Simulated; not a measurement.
# OAg, PBE: a self-consistent calculation at fixed positions

Program: an electronic-structure code (development build), plane waves with its own PAW datasets. The system is an isolated atom, molecule or cluster in a periodic box.

## Input

Lengths are in Å, energies in eV and positions fractional. Keys for the starting density, mixing and convergence are left out.

```yaml
crystal:
  lattice:
    - [9.152883, 0.0, 0.0]
    - [0.0, 10.5958, 0.0]
    - [0.0, 0.0, 11.493344]
  atoms:
    - { symbol: O, position: [0.552968, 0.152, 0.892125] }
    - { symbol: Ag, position: [0.5176, 0.302061, 0.997101] }
kpoints:
  mp_grid: { grid: [1, 1, 1], shift: [0.0, 0.0, 0.0] }
magnetization:
  spin_polarized: false
scf:
  occupations: { method: cold, width: 0.0306 }
  lower_state_search: "off"
hamiltonian:
  pseudopotentials: { kind: paw }
  xc: pbe
basis:
  ecutwfc: 420
```

## Result

- Free energy: -8151.7579 eV per cell, -4075.8790 eV per atom (its zero depends on the PAW datasets)
- Energy extrapolated to zero smearing: -8151.7544 eV per cell
- Valence electrons: 25
- k-points at the start of the run: 1
- Spin: not polarised

Electrons near each atom are the smooth valence density's integral over a sphere (radii in Å: O 0.95, Ag 1.40). The spheres may overlap, only waves up to 11 Å⁻¹ are summed, and the values aren't ionic charges.

| Atom | Electrons |
|---|---|
| O 1 | 5.29 |
| Ag 2 | 17.89 |

Long-wave Fourier components of the smooth valence density, as its integral over the cell times exp(-iG·r), in electrons:

| h k l | d, Å | Re | Im |
|---|---|---|---|
| 0 0 1 | 11.493 | 22.9 | 4.28 |
| 0 1 0 | 10.596 | -2.14 | -22.1 |
| 1 0 0 | 9.153 | -23.4 | 3.97 |
| 0 1 1 | 7.790 | 0.56 | -18.3 |
| 0 1 -1 | 7.790 | -6.25 | -22.4 |
| 1 0 1 | 7.160 | -22.8 | -0.44 |
| 1 0 -1 | 7.160 | -20.3 | 7.30 |
| 1 1 0 | 6.926 | 5.58 | 21.2 |
| 1 -1 0 | 6.926 | -1.18 | -20.2 |
| 1 1 1 | 5.933 | 2.03 | 18.6 |
| 1 1 -1 | 5.933 | 9.55 | 20.3 |
| 1 -1 1 | 5.933 | 2.31 | -21.8 |
| 1 -1 -1 | 5.933 | -2.54 | -16.1 |
| 0 0 2 | 5.747 | 17.8 | 6.25 |

This state isn't known to be the ground state.
